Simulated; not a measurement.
# PbCe, a composed functional: a self-consistent calculation at fixed positions

Program: an electronic-structure code (development build), plane waves with its own PAW datasets. The cell is a known structure type with other elements put in, then strained and with its atoms displaced. It was generated, and needn't be a real material.

## Input

Lengths are in Å, energies in eV and positions fractional. Keys for the starting density, mixing and convergence are left out.

```yaml
crystal:
  lattice:
    - [4.024648, -0.03033, 0.002064]
    - [-0.03033, 3.858323, 0.043581]
    - [0.002064, 0.043581, 3.963809]
  atoms:
    - { symbol: Pb, position: [0.927312, 0.963245, 0.066457] }
    - { symbol: Ce, position: [0.518945, 0.545628, 0.575531] }
kpoints:
  mp_grid: { grid: [5, 5, 5], shift: [0.0, 0.5, 0.5] }
magnetization:
  spin_polarized: false
scf:
  occupations: { method: fermi_dirac }
  lower_state_search: "off"
hamiltonian:
  pseudopotentials: { kind: paw }
  xc: { exchange: rpbe, correlation: vwn5 }
basis:
  ecutwfc: 420
```

## Result

- Free energy: -18671.8640 eV per cell, -9335.9320 eV per atom (its zero depends on the PAW datasets)
- Energy extrapolated to zero smearing: -18671.7396 eV per cell
- Valence electrons: 26
- k-points at the start of the run: 63
- Spin: not polarised

Electrons near each atom are the smooth valence density's integral over a sphere (radii in Å: Pb 1.40, Ce 1.40). The spheres may overlap, only waves up to 11 Å⁻¹ are summed, and the values aren't ionic charges.

| Atom | Electrons |
|---|---|
| Pb 1 | 12.26 |
| Ce 2 | 9.42 |

Long-wave Fourier components of the smooth valence density, as its integral over the cell times exp(-iG·r), in electrons:

| h k l | d, Å | Re | Im |
|---|---|---|---|
| 1 0 0 | 4.024 | 1.98 | 5.16 |
| 0 0 1 | 3.963 | 2.86 | -0.85 |
| 0 1 0 | 3.857 | 3.00 | 4.06 |
| 1 0 1 | 2.825 | 10.4 | -2.06 |
| 1 0 -1 | 2.822 | 8.37 | 6.80 |
| 1 -1 0 | 2.806 | 10.9 | 2.25 |
| 0 1 1 | 2.796 | 9.75 | -4.09 |
| 1 1 0 | 2.764 | 8.93 | 2.75 |
| 0 1 -1 | 2.734 | 9.18 | 4.79 |
| 1 -1 -1 | 2.307 | 2.13 | 1.59 |
| 1 1 1 | 2.285 | 3.32 | 3.40 |
| 1 -1 1 | 2.274 | 2.64 | -0.23 |
| 1 1 -1 | 2.249 | -0.24 | 4.33 |
| 2 0 0 | 2.012 | 4.14 | 2.92 |

This state isn't known to be the ground state.
